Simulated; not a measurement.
# ZrCs2BrCl5, PBE: a self-consistent calculation at fixed positions

Program: an electronic-structure code (development build), plane waves with its own PAW datasets. The cell is a crystal's, with a point defect. It was generated, and needn't be a real material.

## Input

Lengths are in Å, energies in eV and positions fractional. Keys for the starting density, mixing and convergence are left out.

```yaml
crystal:
  lattice:
    - [0.041085, 5.155501, 5.201733]
    - [5.096808, 0.07346, 5.169359]
    - [5.251018, 5.277336, -0.08075]
  atoms:
    - { symbol: Zr, position: [0.006705, 0.97207, 0.019855] }
    - { symbol: Cs, position: [0.232671, 0.254115, 0.252621] }
    - { symbol: Cs, position: [0.734129, 0.737677, 0.748415] }
    - { symbol: Br, position: [0.764073, 0.234221, 0.24903] }
    - { symbol: Cl, position: [0.214829, 0.800295, 0.212851] }
    - { symbol: Cl, position: [0.20901, 0.766628, 0.798766] }
    - { symbol: Cl, position: [0.782775, 0.22824, 0.772533] }
    - { symbol: Cl, position: [0.228811, 0.245654, 0.753924] }
    - { symbol: Cl, position: [0.794175, 0.761717, 0.230529] }
kpoints:
  mp_grid: { grid: [3, 3, 3], shift: [0.0, 0.5, 0.5] }
magnetization:
  spin_polarized: false
scf:
  occupations: { method: fermi_dirac }
  lower_state_search: "off"
hamiltonian:
  pseudopotentials: { kind: paw }
  xc: pbe
basis:
  ecutwfc: 420
```

## Result

- Free energy: -23721.1465 eV per cell, -2635.6829 eV per atom (its zero depends on the PAW datasets)
- Energy extrapolated to zero smearing: -23721.1465 eV per cell
- Valence electrons: 72
- k-points at the start of the run: 14
- Spin: not polarised

Electrons near each atom are the smooth valence density's integral over a sphere (radii in Å: Zr 1.40, Cs 1.40, Br 1.40, Cl 1.28). The spheres may overlap, only waves up to 11 Å⁻¹ are summed, and the values aren't ionic charges.

| Atom | Electrons |
|---|---|
| Zr 1 | 10.78 |
| Cs 2 | 6.69 |
| Cs 3 | 6.69 |
| Br 4 | 6.20 |
| Cl 5 | 6.48 |
| Cl 6 | 6.39 |
| Cl 7 | 6.28 |
| Cl 8 | 6.24 |
| Cl 9 | 6.38 |

Long-wave Fourier components of the smooth valence density, as its integral over the cell times exp(-iG·r), in electrons:

| h k l | d, Å | Re | Im |
|---|---|---|---|
| 0 0 1 | 6.126 | 14.4 | -0.89 |
| 1 1 1 | 6.001 | 15.6 | 0.15 |
| 1 0 0 | 5.936 | 16.5 | -0.60 |
| 0 1 0 | 5.886 | 13.1 | 1.38 |
| 1 1 0 | 5.225 | 8.36 | 0.71 |
| 1 0 1 | 5.177 | 8.82 | -4.23 |
| 0 1 1 | 5.150 | 9.25 | 1.68 |
| 1 1 2 | 3.722 | 8.18 | 2.06 |
| 1 0 -1 | 3.708 | 8.29 | 0.20 |
| 0 1 -1 | 3.693 | 6.58 | 5.44 |
| 2 1 1 | 3.662 | 7.19 | 3.07 |
| 1 2 1 | 3.629 | 7.14 | 2.77 |
| 1 -1 0 | 3.584 | 7.91 | -2.92 |
| 1 1 -1 | 3.182 | 6.56 | 1.59 |

This state isn't known to be the ground state.
